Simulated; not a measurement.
# O7Mo2Cu2, LDA: a self-consistent calculation at fixed positions

Program: an electronic-structure code (development build), plane waves with its own PAW datasets. The cell is a crystal's, with a point defect. It was generated, and needn't be a real material.

## Input

Lengths are in Å, energies in eV and positions fractional. Keys for the starting density, mixing and convergence are left out.

```yaml
crystal:
  lattice:
    - [4.910131, -0.010234, 0.043219]
    - [-0.235487, 4.99269, 0.097538]
    - [-0.899866, 0.186908, 5.88138]
  atoms:
    - { symbol: O, position: [0.781373, 0.557005, 0.385382] }
    - { symbol: O, position: [0.215788, 0.436854, 0.616057] }
    - { symbol: Mo, position: [0.051627, 0.261374, 0.348381] }
    - { symbol: Mo, position: [0.972751, 0.741056, 0.685721] }
    - { symbol: O, position: [0.214167, 0.963857, 0.403328] }
    - { symbol: O, position: [0.785687, 0.069114, 0.586325] }
    - { symbol: Cu, position: [0.487999, 0.237861, 0.830438] }
    - { symbol: Cu, position: [0.525342, 0.762648, 0.158621] }
    - { symbol: O, position: [0.264059, 0.417548, 0.137294] }
    - { symbol: O, position: [0.765466, 0.575789, 0.861129] }
    - { symbol: O, position: [0.270946, 0.927137, 0.889566] }
kpoints:
  mp_grid: { grid: [4, 4, 3], shift: [0.5, 0.5, 0.0] }
magnetization:
  spin_polarized: false
scf:
  occupations: { method: fermi_dirac }
  lower_state_search: "off"
hamiltonian:
  pseudopotentials: { kind: paw }
  xc: lda
total_charge: 2
basis:
  ecutwfc: 420
```

## Result

- Free energy: -26694.3728 eV per cell, -2426.7612 eV per atom (its zero depends on the PAW datasets)
- Energy extrapolated to zero smearing: -26694.2509 eV per cell
- Valence electrons: 106
- k-points at the start of the run: 24
- Spin: not polarised

Electrons near each atom are the smooth valence density's integral over a sphere (radii in Å: O 0.95, Mo 1.40, Cu 1.40). The spheres may overlap, only waves up to 11 Å⁻¹ are summed, and the values aren't ionic charges.

| Atom | Electrons |
|---|---|
| O 1 | 5.54 |
| O 2 | 5.61 |
| Mo 3 | 13.42 |
| Mo 4 | 13.21 |
| O 5 | 5.65 |
| O 6 | 5.50 |
| Cu 7 | 18.39 |
| Cu 8 | 18.17 |
| O 9 | 5.51 |
| O 10 | 5.65 |
| O 11 | 5.53 |

Long-wave Fourier components of the smooth valence density, as its integral over the cell times exp(-iG·r), in electrons:

| h k l | d, Å | Re | Im |
|---|---|---|---|
| 0 0 1 | 5.884 | 0.45 | 5.15 |
| 0 1 0 | 4.987 | -3.33 | 0.99 |
| 1 0 0 | 4.856 | -9.08 | -5.57 |
| 1 0 -1 | 4.033 | -24.9 | -3.24 |
| 0 1 1 | 3.904 | 8.95 | 7.82 |
| 0 1 -1 | 3.711 | -11.7 | 2.65 |
| 1 -1 0 | 3.553 | 6.98 | -4.98 |
| 1 0 1 | 3.512 | -31.0 | -1.48 |
| 1 1 0 | 3.409 | -14.4 | -4.18 |
| 1 -1 -1 | 3.248 | -36.9 | 0.74 |
| 1 1 -1 | 3.034 | 34.4 | -4.60 |
| 0 0 2 | 2.942 | -16.9 | 5.26 |
| 1 1 1 | 2.872 | -38.3 | 0.29 |
| 1 -1 1 | 2.870 | 33.5 | -7.74 |

This state isn't known to be the ground state.
